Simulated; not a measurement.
# O2Hg2I2, r2SCAN: a self-consistent calculation at fixed positions

Program: an electronic-structure code (development build), plane waves with its own PAW datasets. The cell is a known structure type with other elements put in, then strained and with its atoms displaced. It was generated, and needn't be a real material.

## Input

Lengths are in Å, energies in eV and positions fractional. Keys for the starting density, mixing and convergence are left out.

```yaml
crystal:
  lattice:
    - [4.087637, 0.000993, 0.003614]
    - [0.000993, 4.071187, -0.007308]
    - [0.0082, -0.016583, 9.26421]
  atoms:
    - { symbol: O, position: [0.019293, 0.053843, 0.000711] }
    - { symbol: O, position: [0.515239, 0.447694, 0.006644] }
    - { symbol: Hg, position: [0.00018, 0.515841, 0.149399] }
    - { symbol: Hg, position: [0.477851, 0.990676, 0.845918] }
    - { symbol: I, position: [0.905528, 0.593077, 0.691675] }
    - { symbol: I, position: [0.400275, 0.021402, 0.296053] }
kpoints:
  mp_grid: { grid: [5, 5, 2], shift: [0.5, 0.5, 0.0] }
magnetization:
  spin_polarized: false
scf:
  occupations: { method: fermi_dirac }
  lower_state_search: "off"
hamiltonian:
  pseudopotentials: { kind: paw }
  xc: r2scan
basis:
  ecutwfc: 500
```

## Result

- Free energy: -43841.9266 eV per cell, -7306.9878 eV per atom (its zero depends on the PAW datasets)
- Energy extrapolated to zero smearing: -43841.7724 eV per cell
- Valence electrons: 86
- k-points at the start of the run: 26
- Spin: not polarised

Electrons near each atom are the smooth valence density's integral over a sphere (radii in Å: O 0.95, Hg 1.40, I 1.40). The spheres may overlap, only waves up to 11 Å⁻¹ are summed, and the values aren't ionic charges.

| Atom | Electrons |
|---|---|
| O 1 | 5.39 |
| O 2 | 5.38 |
| Hg 3 | 18.37 |
| Hg 4 | 18.36 |
| I 5 | 15.03 |
| I 6 | 15.01 |

Long-wave Fourier components of the smooth valence density, as its integral over the cell times exp(-iG·r), in electrons:

| h k l | d, Å | Re | Im |
|---|---|---|---|
| 0 0 1 | 9.264 | 23.3 | -0.34 |
| 0 0 2 | 4.632 | -20.9 | -2.42 |
| 1 0 0 | 4.088 | 0.38 | -2.57 |
| 0 1 0 | 4.071 | 2.02 | 4.32 |
| 1 0 1 | 3.742 | -11.7 | -6.57 |
| 1 0 -1 | 3.737 | 10.9 | 3.26 |
| 0 1 -1 | 3.732 | 7.11 | -7.00 |
| 0 1 1 | 3.722 | -7.43 | -0.63 |
| 0 0 3 | 3.088 | 1.40 | 0.27 |
| 1 0 2 | 3.068 | 10.1 | -32.4 |
| 0 1 -2 | 3.063 | -7.80 | -42.0 |
| 1 0 -2 | 3.062 | -7.54 | 34.9 |
| 0 1 2 | 3.053 | 2.07 | 28.7 |
| 1 1 0 | 2.885 | -34.1 | -6.74 |

This state isn't known to be the ground state.
